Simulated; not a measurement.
# F6CdSi, a composed functional: a self-consistent calculation at fixed positions

Program: an electronic-structure code (development build), plane waves with its own PAW datasets. The cell is a known structure type with other elements put in, at an estimated volume. It was generated, and needn't be a real material.

## Input

Lengths are in Å, energies in eV and positions fractional. Keys for the starting density, mixing and convergence are left out.

```yaml
crystal:
  lattice:
    - [5.218115, 0.0, 0.0]
    - [-2.609057, 4.519023, 0.0]
    - [0.0, -3.012679, 4.686907]
  atoms:
    - { symbol: F, position: [0.421, 0.23, 0.249] }
    - { symbol: F, position: [0.019, 0.44, 0.249] }
    - { symbol: F, position: [0.809, 0.828, 0.249] }
    - { symbol: F, position: [0.579, 0.77, 0.751] }
    - { symbol: F, position: [0.981, 0.56, 0.751] }
    - { symbol: F, position: [0.191, 0.172, 0.751] }
    - { symbol: Cd, position: [0.5, 0.0, 0.5] }
    - { symbol: Si, position: [0.0, 0.0, 0.0] }
kpoints:
  mp_grid: { grid: [3, 3, 2], shift: [0, 0, 0] }
magnetization:
  spin_polarized: false
scf:
  occupations: { method: fermi_dirac, width: 0.0299 }
hamiltonian:
  pseudopotentials: { kind: paw }
  xc: { preset: r2scan0, exx: 0.153 }
basis:
  ecutwfc: 500
```

## Result

The hybrid ran on the mesh above. Its free energy and density were then corrected to a 4×5×4 mesh, by adding the change that an r2SCAN run showed between the two meshes.

- Free energy: -13765.6467 eV per cell, -1720.7058 eV per atom (its zero depends on the PAW datasets)
- Valence electrons: 66
- k-points at the start of the run: 10
- Spin: not polarised

Electrons near each atom are the smooth valence density's integral over a sphere (radii in Å: F 0.96, Cd 1.40, Si 1.40). The spheres may overlap, only waves up to 11 Å⁻¹ are summed, and the values aren't ionic charges.

| Atom | Electrons |
|---|---|
| F 1 | 6.67 |
| F 2 | 6.67 |
| F 3 | 6.67 |
| F 4 | 6.67 |
| F 5 | 6.67 |
| F 6 | 6.67 |
| Cd 7 | 18.28 |
| Si 8 | 3.30 |

Long-wave Fourier components of the smooth valence density, as its integral over the cell times exp(-iG·r), in electrons:

| h k l | d, Å | Re | Im |
|---|---|---|---|
| 0 0 1 | 4.687 | -14.3 | 0.00 |
| 1 0 0 | 4.302 | -8.33 | 0.00 |
| 1 -1 0 | 4.302 | -8.33 | 0.00 |
| 0 1 -1 | 4.302 | -8.33 | 0.00 |
| 1 0 -1 | 3.801 | 12.3 | 0.00 |
| 0 1 0 | 3.801 | 12.3 | 0.00 |
| 1 -1 1 | 3.801 | 12.3 | 0.00 |
| 1 -1 -1 | 2.775 | 16.8 | 0.00 |
| 0 1 -2 | 2.775 | 16.8 | 0.00 |
| 1 0 1 | 2.775 | 16.8 | 0.00 |
| 1 1 -1 | 2.609 | -0.81 | 0.00 |
| 2 -1 0 | 2.609 | -0.81 | 0.00 |
| 1 -2 1 | 2.609 | -0.81 | 0.00 |
| 1 -1 2 | 2.388 | -15.7 | 0.00 |

This state isn't known to be the ground state.
